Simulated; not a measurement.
# H2CsGa2, r2SCAN: a self-consistent calculation at fixed positions

Program: an electronic-structure code (development build), plane waves with its own PAW datasets. The cell is a known structure type with other elements put in, at an estimated volume. It was generated, and needn't be a real material.

## Input

Lengths are in Å, energies in eV and positions fractional. Keys for the starting density, mixing and convergence are left out.

```yaml
crystal:
  lattice:
    - [2.358727, 4.085433, 0.0]
    - [-2.358727, 4.085433, 0.0]
    - [0.0, 0.0, 5.103405]
  atoms:
    - { symbol: H, position: [0.3333, 0.3334, 0.1232] }
    - { symbol: H, position: [0.6667, 0.6666, 0.8768] }
    - { symbol: Cs, position: [0.0, 0.0, 0.0] }
    - { symbol: Ga, position: [0.3333, 0.3334, 0.468] }
    - { symbol: Ga, position: [0.6667, 0.6666, 0.532] }
kpoints:
  mp_grid: { grid: [5, 5, 4], shift: [0.0, 0.0, 0.0] }
magnetization:
  spin_polarized: false
scf:
  occupations: { method: tetrahedron }
  lower_state_search: "off"
hamiltonian:
  pseudopotentials: { kind: paw }
  xc: r2scan
basis:
  ecutwfc: 500
```

## Result

- Free energy: -13298.3204 eV per cell, -2659.6641 eV per atom (its zero depends on the PAW datasets)
- Valence electrons: 37
- k-points at the start of the run: 33
- Spin: not polarised

Electrons near each atom are the smooth valence density's integral over a sphere (radii in Å: H 0.66, Cs 1.40, Ga 1.40). The spheres may overlap, only waves up to 11 Å⁻¹ are summed, and the values aren't ionic charges.

| Atom | Electrons |
|---|---|
| H 1 | 0.67 |
| H 2 | 0.67 |
| Cs 3 | 6.79 |
| Ga 4 | 11.93 |
| Ga 5 | 11.93 |

Long-wave Fourier components of the smooth valence density, as its integral over the cell times exp(-iG·r), in electrons:

| h k l | d, Å | Re | Im |
|---|---|---|---|
| 0 0 1 | 5.103 | -14.6 | 0.00 |
| 0 1 0 | 4.085 | -6.55 | 0.00 |
| 1 1 0 | 4.085 | -6.54 | 0.00 |
| 1 0 0 | 4.085 | -6.54 | 0.00 |
| 0 1 1 | 3.189 | 7.79 | 0.00 |
| 0 1 -1 | 3.189 | 16.2 | 0.00 |
| 1 1 1 | 3.189 | 16.2 | 0.00 |
| 1 1 -1 | 3.189 | 7.78 | 0.00 |
| 1 0 1 | 3.189 | 7.78 | 0.00 |
| 1 0 -1 | 3.189 | 16.2 | 0.00 |
| 0 0 2 | 2.552 | 17.1 | 0.00 |
| 1 2 0 | 2.359 | 18.3 | 0.00 |
| 1 -1 0 | 2.359 | 18.3 | 0.00 |
| 2 1 0 | 2.359 | 18.3 | 0.00 |

This state isn't known to be the ground state.
